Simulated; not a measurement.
# La2GeMgO6, r2SCAN: a self-consistent calculation at fixed positions

Program: an electronic-structure code (development build), plane waves with its own PAW datasets. The cell is disordered. It was generated, and needn't be a real material.

## Input

Lengths are in Å, energies in eV and positions fractional. Keys for the starting density, mixing and convergence are left out.

```yaml
crystal:
  lattice:
    - [4.398629, 1.258095, -0.792605]
    - [-2.987277, 3.559289, 0.135885]
    - [0.485784, -0.211305, 6.518824]
  atoms:
    - { symbol: La, position: [0.585879, 0.984303, 0.433521] }
    - { symbol: Ge, position: [0.466509, 0.6532, 0.791216] }
    - { symbol: Mg, position: [0.010521, 0.764694, 0.684262] }
    - { symbol: O, position: [0.024815, 0.357787, 0.817615] }
    - { symbol: O, position: [0.658717, 0.339484, 0.758589] }
    - { symbol: O, position: [0.146801, 0.157932, 0.372481] }
    - { symbol: O, position: [0.293618, 0.322159, 0.003568] }
    - { symbol: O, position: [0.585205, 0.072723, 0.941317] }
    - { symbol: O, position: [0.297456, 0.242144, 0.623013] }
    - { symbol: La, position: [0.894355, 0.619194, 0.119722] }
kpoints:
  mp_grid: { grid: [4, 4, 3], shift: [0.5, 0.0, 0.5] }
magnetization:
  spin_polarized: false
scf:
  occupations: { method: fermi_dirac }
  lower_state_search: "off"
hamiltonian:
  pseudopotentials: { kind: paw }
  xc: r2scan
basis:
  ecutwfc: 500
```

## Result

- Free energy: -22155.8676 eV per cell, -2215.5868 eV per atom (its zero depends on the PAW datasets)
- Energy extrapolated to zero smearing: -22155.8187 eV per cell
- Valence electrons: 82
- k-points at the start of the run: 24
- Spin: not polarised

Electrons near each atom are the smooth valence density's integral over a sphere (radii in Å: La 1.40, Ge 1.40, Mg 1.40, O 0.95). The spheres may overlap, only waves up to 11 Å⁻¹ are summed, and the values aren't ionic charges.

| Atom | Electrons |
|---|---|
| La 1 | 8.35 |
| Ge 2 | 13.93 |
| Mg 3 | 9.50 |
| O 4 | 5.70 |
| O 5 | 5.78 |
| O 6 | 5.60 |
| O 7 | 5.57 |
| O 8 | 5.61 |
| O 9 | 5.71 |
| La 10 | 8.28 |

Long-wave Fourier components of the smooth valence density, as its integral over the cell times exp(-iG·r), in electrons:

| h k l | d, Å | Re | Im |
|---|---|---|---|
| 0 0 1 | 6.471 | 3.59 | 23.8 |
| 0 1 0 | 4.228 | -4.43 | -2.50 |
| 1 0 0 | 4.202 | -5.33 | -3.63 |
| 1 -1 0 | 3.893 | 3.98 | -0.28 |
| 1 0 -1 | 3.770 | -4.88 | 10.4 |
| 0 1 -1 | 3.707 | -6.74 | 9.58 |
| 1 -1 -1 | 3.395 | -0.60 | 3.13 |
| 0 1 1 | 3.393 | -14.5 | -10.7 |
| 1 0 1 | 3.321 | -1.88 | -3.58 |
| 1 -1 1 | 3.279 | -5.91 | 2.80 |
| 0 0 2 | 3.236 | -9.67 | 5.12 |
| 1 0 -2 | 2.754 | -2.23 | 7.75 |
| 0 1 -2 | 2.698 | 4.22 | -14.5 |
| 1 -1 -2 | 2.538 | 15.7 | 4.36 |

This state isn't known to be the ground state.
